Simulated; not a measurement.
# YCd, a composed functional: a self-consistent calculation at fixed positions

Program: an electronic-structure code (development build), plane waves with its own PAW datasets. The cell is a known structure type with other elements put in, then strained and with its atoms displaced. It was generated, and needn't be a real material.

## Input

Lengths are in Å, energies in eV and positions fractional. Keys for the starting density, mixing and convergence are left out.

```yaml
crystal:
  lattice:
    - [3.9624, 0.054117, 0.059921]
    - [0.054117, 3.64451, -0.113334]
    - [0.059921, -0.113334, 3.869027]
  atoms:
    - { symbol: "Y", position: [0.980491, 0.020773, 0.016193] }
    - { symbol: Cd, position: [0.501639, 0.512988, 0.491564] }
kpoints:
  mp_grid: { grid: [5, 5, 5], shift: [0.5, 0.0, 0.0] }
magnetization:
  spin_polarized: false
scf:
  occupations: { method: fermi_dirac }
  lower_state_search: "off"
hamiltonian:
  pseudopotentials: { kind: paw }
  xc: { exchange: { pbe: 0.68, rpw86: 0.32 }, correlation: lyp }
basis:
  ecutwfc: 420
```

## Result

- Free energy: -12126.7317 eV per cell, -6063.3658 eV per atom (its zero depends on the PAW datasets)
- Energy extrapolated to zero smearing: -12126.6942 eV per cell
- Valence electrons: 31
- k-points at the start of the run: 63
- Spin: not polarised

Electrons near each atom are the smooth valence density's integral over a sphere (radii in Å: Y 1.40, Cd 1.40). The spheres may overlap, only waves up to 11 Å⁻¹ are summed, and the values aren't ionic charges.

| Atom | Electrons |
|---|---|
| Y 1 | 8.80 |
| Cd 2 | 18.82 |

Long-wave Fourier components of the smooth valence density, as the integral over the cell of the density times exp(-iG·r), in electrons:

| h k l | d, Å | Re | Im |
|---|---|---|---|
| 1 0 0 | 3.960 | -8.98 | 1.01 |
| 0 0 1 | 3.862 | -8.92 | -1.52 |
| 0 1 0 | 3.639 | -8.83 | 0.41 |
| 1 0 1 | 2.810 | 17.6 | 0.65 |
| 0 1 -1 | 2.733 | 17.1 | -1.82 |
| 1 0 -1 | 2.722 | 17.0 | 0.23 |
| 1 1 0 | 2.720 | 17.1 | -1.18 |
| 1 -1 0 | 2.640 | 16.5 | 1.97 |
| 0 1 1 | 2.571 | 16.1 | -1.32 |
| 1 -1 1 | 2.249 | -6.84 | -0.75 |
| 1 1 -1 | 2.249 | -6.77 | 1.85 |
| 1 1 1 | 2.200 | -6.77 | 0.02 |
| 1 -1 -1 | 2.116 | -6.74 | 0.94 |
| 2 0 0 | 1.980 | 11.8 | 0.50 |

This state isn't known to be the ground state.
